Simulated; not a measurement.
# Sr3Li3Pb3, r2SCAN: a self-consistent calculation at fixed positions

Program: an electronic-structure code (development build), plane waves with its own PAW datasets. The cell is a known structure type with other elements put in, then strained and with its atoms displaced. It was generated, and needn't be a real material.

## Input

Lengths are in Å, energies in eV and positions fractional. Keys for the starting density, mixing and convergence are left out.

```yaml
crystal:
  lattice:
    - [2.722973, 4.560935, 0.012404]
    - [-2.505038, 4.43511, -0.00514]
    - [0.039085, 0.009344, 11.672878]
  atoms:
    - { symbol: Sr, position: [0.019464, 0.975639, 0.336513] }
    - { symbol: Sr, position: [0.990672, 0.027491, 0.65771] }
    - { symbol: Sr, position: [0.004366, 0.003322, 0.002477] }
    - { symbol: Li, position: [0.64775, 0.666565, 0.204184] }
    - { symbol: Li, position: [0.648578, 0.670018, 0.784615] }
    - { symbol: Li, position: [0.346979, 0.326042, 0.491635] }
    - { symbol: Pb, position: [0.335156, 0.322341, 0.152321] }
    - { symbol: Pb, position: [0.336897, 0.31858, 0.856428] }
    - { symbol: Pb, position: [0.664889, 0.66574, 0.500659] }
kpoints:
  mp_grid: { grid: [4, 4, 2], shift: [0.0, 0.0, 0.5] }
magnetization:
  spin_polarized: false
scf:
  occupations: { method: fermi_dirac }
  lower_state_search: "off"
hamiltonian:
  pseudopotentials: { kind: paw }
  xc: r2scan
basis:
  ecutwfc: 500
```

## Result

- Free energy: -47048.4227 eV per cell, -5227.6025 eV per atom (its zero depends on the PAW datasets)
- Energy extrapolated to zero smearing: -47048.3576 eV per cell
- Valence electrons: 81
- k-points at the start of the run: 16
- Spin: not polarised

Electrons near each atom are the smooth valence density's integral over a sphere (radii in Å: Sr 1.40, Li 1.40, Pb 1.40). The spheres may overlap, only waves up to 11 Å⁻¹ are summed, and the values aren't ionic charges.

| Atom | Electrons |
|---|---|
| Sr 1 | 8.00 |
| Sr 2 | 7.99 |
| Sr 3 | 8.00 |
| Li 4 | 2.52 |
| Li 5 | 2.51 |
| Li 6 | 2.53 |
| Pb 7 | 12.11 |
| Pb 8 | 12.09 |
| Pb 9 | 12.16 |

Long-wave Fourier components of the smooth valence density, as its integral over the cell times exp(-iG·r), in electrons:

| h k l | d, Å | Re | Im |
|---|---|---|---|
| 0 0 1 | 11.673 | 0.58 | -0.81 |
| 0 0 2 | 5.836 | 4.29 | -0.26 |
| 1 0 0 | 4.614 | -0.19 | -7.77 |
| 1 1 0 | 4.494 | 0.32 | 5.13 |
| 0 1 0 | 4.424 | 2.18 | -8.00 |
| 1 0 1 | 4.301 | -2.31 | -16.6 |
| 1 0 -1 | 4.281 | 0.68 | -16.4 |
| 1 1 1 | 4.196 | -0.31 | 15.6 |
| 1 1 -1 | 4.192 | -2.80 | 16.0 |
| 0 1 -1 | 4.144 | -1.18 | -16.6 |
| 0 1 1 | 4.130 | 1.41 | -16.3 |
| 0 0 3 | 3.891 | -14.7 | 1.34 |
| 1 0 2 | 3.631 | 1.28 | 7.17 |
| 1 0 -2 | 3.608 | -1.72 | 8.17 |

This state isn't known to be the ground state.
